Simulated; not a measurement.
# Hg4Br4S3Cu4, a composed functional: a self-consistent calculation at fixed positions

Program: an electronic-structure code (development build), plane waves with its own PAW datasets. The cell is a crystal's, with a point defect. It was generated, and needn't be a real material.

## Input

Lengths are in Å, energies in eV and positions fractional. Keys for the starting density, mixing and convergence are left out.

```yaml
crystal:
  lattice:
    - [10.130435, -0.00206, -0.007771]
    - [-0.00189, 9.269945, -0.005242]
    - [-0.003213, -0.002362, 4.177067]
  atoms:
    - { symbol: Hg, position: [0.242846, 0.227403, 0.503606] }
    - { symbol: Hg, position: [0.754519, 0.771886, 0.510587] }
    - { symbol: Br, position: [0.237223, 0.985303, 0.010655] }
    - { symbol: Br, position: [0.748063, 0.027777, 0.963726] }
    - { symbol: Hg, position: [0.494932, 0.496347, 0.466117] }
    - { symbol: Hg, position: [0.006822, 0.487367, 0.503861] }
    - { symbol: S, position: [0.481369, 0.241464, 0.480284] }
    - { symbol: S, position: [0.510293, 0.757186, 0.530191] }
    - { symbol: S, position: [0.993025, 0.753904, 0.475639] }
    - { symbol: Br, position: [0.244661, 0.516562, 0.980244] }
    - { symbol: Br, position: [0.773241, 0.462015, 0.980959] }
    - { symbol: Cu, position: [0.564634, 0.196884, 0.993071] }
    - { symbol: Cu, position: [0.41609, 0.779973, 0.005113] }
    - { symbol: Cu, position: [0.080923, 0.790978, 0.007112] }
    - { symbol: Cu, position: [0.933826, 0.210204, 0.027524] }
kpoints:
  mp_grid: { grid: [2, 2, 4], shift: [0.0, 0.5, 0.0] }
magnetization:
  spin_polarized: false
scf:
  occupations: { method: fermi_dirac }
  lower_state_search: "off"
hamiltonian:
  pseudopotentials: { kind: paw }
  xc: { exchange: r2scan, correlation: pbe }
basis:
  ecutwfc: 500
```

## Result

- Free energy: -95716.3543 eV per cell, -6381.0903 eV per atom (its zero depends on the PAW datasets)
- Energy extrapolated to zero smearing: -95716.3503 eV per cell
- Valence electrons: 202
- k-points at the start of the run: 8
- Spin: not polarised

Electrons near each atom are the smooth valence density's integral over a sphere (radii in Å: Hg 1.40, Br 1.40, S 1.32, Cu 1.40). The spheres may overlap, only waves up to 11 Å⁻¹ are summed, and the values aren't ionic charges.

| Atom | Electrons |
|---|---|
| Hg 1 | 18.48 |
| Hg 2 | 18.53 |
| Br 3 | 6.15 |
| Br 4 | 6.14 |
| Hg 5 | 18.56 |
| Hg 6 | 18.43 |
| S 7 | 5.51 |
| S 8 | 5.44 |
| S 9 | 5.47 |
| Br 10 | 6.08 |
| Br 11 | 6.06 |
| Cu 12 | 18.47 |
| Cu 13 | 18.38 |
| Cu 14 | 18.52 |
| Cu 15 | 17.93 |

Long-wave Fourier components of the smooth valence density, as its integral over the cell times exp(-iG·r), in electrons:

| h k l | d, Å | Re | Im |
|---|---|---|---|
| 1 0 0 | 10.130 | -2.39 | -5.07 |
| 0 1 0 | 9.270 | -13.0 | 2.84 |
| 1 -1 0 | 6.840 | 1.24 | -1.67 |
| 1 1 0 | 6.838 | -3.41 | 4.87 |
| 2 0 0 | 5.065 | 33.5 | 0.63 |
| 0 2 0 | 4.635 | -51.2 | -0.16 |
| 2 -1 0 | 4.446 | -24.3 | -1.85 |
| 2 1 0 | 4.444 | -26.2 | -4.92 |
| 1 -2 0 | 4.215 | -2.03 | -4.38 |
| 1 2 0 | 4.214 | 8.19 | 8.27 |
| 0 0 1 | 4.177 | 9.87 | -3.43 |
| 1 0 -1 | 3.864 | 4.64 | -1.49 |
| 1 0 1 | 3.860 | 1.15 | -2.66 |
| 0 1 -1 | 3.810 | 42.3 | -3.75 |

This state isn't known to be the ground state.
